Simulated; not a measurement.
# S2Au3Cs, a composed functional: a self-consistent calculation at fixed positions

Program: an electronic-structure code (development build), plane waves with its own PAW datasets. The cell is strained, with displaced atoms. It was generated, and needn't be a real material.

## Input

Lengths are in Å, energies in eV and positions fractional. Keys for the starting density, mixing and convergence are left out.

```yaml
crystal:
  lattice:
    - [6.412565, 0.130231, -0.093336]
    - [-3.093499, 5.424824, 0.063544]
    - [-0.076574, 0.015987, 5.273023]
  atoms:
    - { symbol: S, position: [0.664552, 0.327268, 0.298532] }
    - { symbol: S, position: [0.318168, 0.642025, 0.712282] }
    - { symbol: Au, position: [0.493705, 0.99871, 0.0047] }
    - { symbol: Au, position: [0.995488, 0.49657, 0.011235] }
    - { symbol: Au, position: [0.528194, 0.495916, 0.006867] }
    - { symbol: Cs, position: [0.005352, 0.989432, 0.488169] }
kpoints:
  mp_grid: { grid: [3, 4, 4], shift: [0.0, 0.0, 0.0] }
magnetization:
  spin_polarized: false
scf:
  occupations: { method: gaussian, width: 0.0229 }
  lower_state_search: "off"
hamiltonian:
  pseudopotentials: { kind: paw }
  xc: { exchange: { rpw86: 0.49, b88: 0.51 }, correlation: vwn5 }
basis:
  ecutwfc: 420
```

## Result

- Free energy: -47542.4088 eV per cell, -7923.7348 eV per atom (its zero depends on the PAW datasets)
- Energy extrapolated to zero smearing: -47542.4088 eV per cell
- Valence electrons: 78
- k-points at the start of the run: 26
- Spin: not polarised

Electrons near each atom are the smooth valence density's integral over a sphere (radii in Å: S 1.32, Au 1.40, Cs 1.40). The spheres may overlap, only waves up to 11 Å⁻¹ are summed, and the values aren't ionic charges.

| Atom | Electrons |
|---|---|
| S 1 | 5.54 |
| S 2 | 5.34 |
| Au 3 | 17.82 |
| Au 4 | 17.82 |
| Au 5 | 17.94 |
| Cs 6 | 6.68 |

Long-wave Fourier components of the smooth valence density, as the integral over the cell of the density times exp(-iG·r), in electrons:

| h k l | d, Å | Re | Im |
|---|---|---|---|
| 1 0 0 | 5.634 | -14.3 | 2.23 |
| 0 1 0 | 5.486 | -15.3 | -0.71 |
| 1 -1 0 | 5.436 | -15.1 | -4.29 |
| 0 0 1 | 5.271 | 39.6 | -2.65 |
| 1 0 -1 | 3.892 | -23.7 | 2.33 |
| 1 -1 -1 | 3.839 | -11.4 | -3.45 |
| 0 1 1 | 3.814 | -22.9 | -0.29 |
| 1 0 1 | 3.807 | -10.9 | 2.30 |
| 0 1 -1 | 3.788 | -11.4 | -0.78 |
| 1 -1 1 | 3.732 | -23.3 | -2.04 |
| 1 1 0 | 3.234 | -3.43 | -2.11 |
| 2 -1 0 | 3.203 | -2.43 | 4.67 |
| 1 -2 0 | 3.122 | -3.20 | 0.98 |
| 2 0 0 | 2.817 | 32.4 | -2.79 |

This state isn't known to be the ground state.
